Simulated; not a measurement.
# SeO2Tb2, r2SCAN +U: a self-consistent calculation at fixed positions

Program: an electronic-structure code (development build), plane waves with its own PAW datasets. The cell is a known structure type with other elements put in, then strained and with its atoms displaced. It was generated, and needn't be a real material.

## Input

Lengths are in Å, energies in eV and positions fractional. Keys for the starting density, mixing and convergence are left out.

```yaml
crystal:
  lattice:
    - [1.897808, 3.347374, 0.034401]
    - [-2.019424, 3.417588, 0.098422]
    - [-0.113999, 0.136548, 7.114885]
  atoms:
    - { symbol: Se, position: [0.966333, 0.008274, 0.984648] }
    - { symbol: O, position: [0.37577, 0.224798, 0.619188] }
    - { symbol: O, position: [0.698081, 0.68472, 0.381356] }
    - { symbol: Tb, position: [0.258992, 0.344766, 0.287917], spin: 6.0 }
    - { symbol: Tb, position: [0.658227, 0.678065, 0.731304], spin: -6.0 }
kpoints:
  mp_grid: { grid: [5, 5, 3], shift: [0.0, 0.5, 0.0] }
magnetization:
  spin_polarized: true
scf:
  occupations: { method: fermi_dirac, width: 0.1401 }
hamiltonian:
  pseudopotentials: { kind: paw }
  xc: r2scan
  hubbard:
    projectors: all-electron-ortho-atomic
    sites: [{ species: Tb, l: f, u_eff: 3.22 }]
basis:
  ecutwfc: 500
```

## Result

- Free energy: -26539.0003 eV per cell, -5307.8001 eV per atom (its zero depends on the PAW datasets)
- Energy extrapolated to zero smearing: -26539.0003 eV per cell
- Valence electrons: 66
- k-points at the start of the run: 38
- Spin: collinear
- Total spin moment of the cell: about 0.0 μB

Electrons near each atom are the smooth valence density's integral over a sphere (radii in Å: Se 1.40, O 0.95, Tb 1.40). The spheres may overlap, only waves up to 11 Å⁻¹ are summed, and the values aren't ionic charges. The spin moments are the program's own, from other spheres that don't overlap.

| Atom | Electrons | Spin moment, μB |
|---|---|---|
| Se 1 | 15.23 | 0.00 |
| O 2 | 5.74 | 0.02 |
| O 3 | 5.74 | -0.02 |
| Tb 4 | 16.81 | 5.81 |
| Tb 5 | 16.81 | -5.80 |

Long-wave Fourier components of the smooth valence density, as its integral over the cell times exp(-iG·r), in electrons:

| h k l | d, Å | Re | Im |
|---|---|---|---|
| 0 0 1 | 7.108 | 0.37 | 1.84 |
| 0 0 2 | 3.554 | -11.3 | 5.24 |
| 0 1 0 | 3.439 | -1.94 | -0.10 |
| 1 1 0 | 3.379 | -12.4 | -1.66 |
| 1 0 0 | 3.337 | -1.11 | 1.73 |
| 0 1 1 | 3.155 | 0.32 | 4.98 |
| 1 1 1 | 3.098 | 32.1 | 5.48 |
| 0 1 -1 | 3.041 | 27.6 | -3.39 |
| 1 0 -1 | 3.030 | 31.1 | 8.86 |
| 1 0 1 | 3.011 | -0.75 | -2.77 |
| 1 1 -1 | 3.008 | 6.39 | -2.33 |
| 0 1 2 | 2.532 | 16.9 | -3.83 |
| 1 1 2 | 2.497 | 20.7 | 4.00 |
| 1 0 -2 | 2.442 | 14.8 | -1.58 |

This state isn't known to be the ground state. An open f shell has many self-consistent states, and a run often ends in a higher one.
